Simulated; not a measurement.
# MnCoZn, LDA: a self-consistent calculation at fixed positions

Program: an electronic-structure code (development build), plane waves with its own PAW datasets. The cell is a known structure type with other elements put in, at an estimated volume, with no exact symmetry. It was generated, and needn't be a real material.

## Input

Lengths are in Å, energies in eV and positions fractional. Keys for the starting density, mixing and convergence are left out.

```yaml
crystal:
  lattice:
    - [2.55474193, -0.05218161, 0.17422085]
    - [-1.37967578, 2.39699896, -0.10303784]
    - [0.16288849, 0.19289085, 6.68728553]
  atoms:
    - { symbol: Mn, position: [0.015306664, 0.007725997, 0.006332098], spin: 4.01, spin_axis: [-0.00346, -0.34169, -0.9398] }
    - { symbol: Co, position: [0.339724277, 0.698753822, 0.330719337], spin: 2.67, spin_axis: [0.2912, 0.10655, -0.95071] }
    - { symbol: Zn, position: [0.658975012, 0.311130703, 0.683637401] }
kpoints:
  mp_grid: { grid: [8, 7, 3], shift: [0.5, 0.0, 0.5] }
magnetization:
  noncollinear: true
  spin_orbit: false
scf:
  occupations: { method: fermi_dirac, width: 0.0612 }
hamiltonian:
  pseudopotentials: { kind: paw }
  xc: lda
basis:
  ecutwfc: 420
```

## Result

The moments were held by a constraint that the input above leaves out: spin_locking {"lock_directions": true}.

- Free energy: -12149.0293 eV per cell, -4049.6764 eV per atom (its zero depends on the PAW datasets)
- Energy extrapolated to zero smearing: -12149.0068 eV per cell
- Valence electrons: 44
- k-points at the start of the run: 84
- Spin: spinor wavefunctions
- Total spin moment of the cell: about (0.4, -0.7, -3.7) μB

Electrons near each atom are the smooth valence density's integral over a sphere (radii in Å: Mn 1.40, Co 1.39, Zn 1.40). The spheres may overlap, only waves up to 11 Å⁻¹ are summed, and the values aren't ionic charges. The spin moments are the program's own, under a smooth weight round each atom that overlaps its neighbours', so an atom can show some of a neighbour's spin and they needn't add up to the total.

| Atom | Electrons | Spin moment (x, y, z), μB |
|---|---|---|
| Mn 1 | 14.63 | -0.01, -0.75, -2.06 |
| Co 2 | 16.52 | 0.45, 0.15, -1.48 |
| Zn 3 | 11.51 | 0.00, -0.01, -0.01 |

Long-wave Fourier components of the smooth valence density, as its integral over the cell times exp(-iG·r), in electrons:

| h k l | d, Å | Re | Im |
|---|---|---|---|
| 0 0 1 | 6.661 | 1.63 | -4.36 |
| 0 0 2 | 3.331 | -1.95 | 3.77 |
| 0 1 0 | 2.368 | 2.57 | 3.16 |
| 1 -1 0 | 2.306 | -2.32 | 2.04 |
| 0 1 1 | 2.250 | 25.6 | -2.44 |
| 1 -1 1 | 2.229 | 25.3 | -0.25 |
| 0 0 3 | 2.220 | 25.1 | -2.63 |
| 0 1 -1 | 2.212 | -3.57 | -2.74 |
| 1 0 0 | 2.182 | -1.10 | -3.69 |
| 1 0 1 | 2.133 | -0.64 | 2.15 |
| 1 -1 -1 | 2.133 | 0.77 | -3.65 |
| 1 0 -1 | 2.019 | 23.4 | 0.03 |
| 1 -1 2 | 1.963 | 2.90 | -3.72 |
| 0 1 2 | 1.955 | -1.41 | -2.53 |
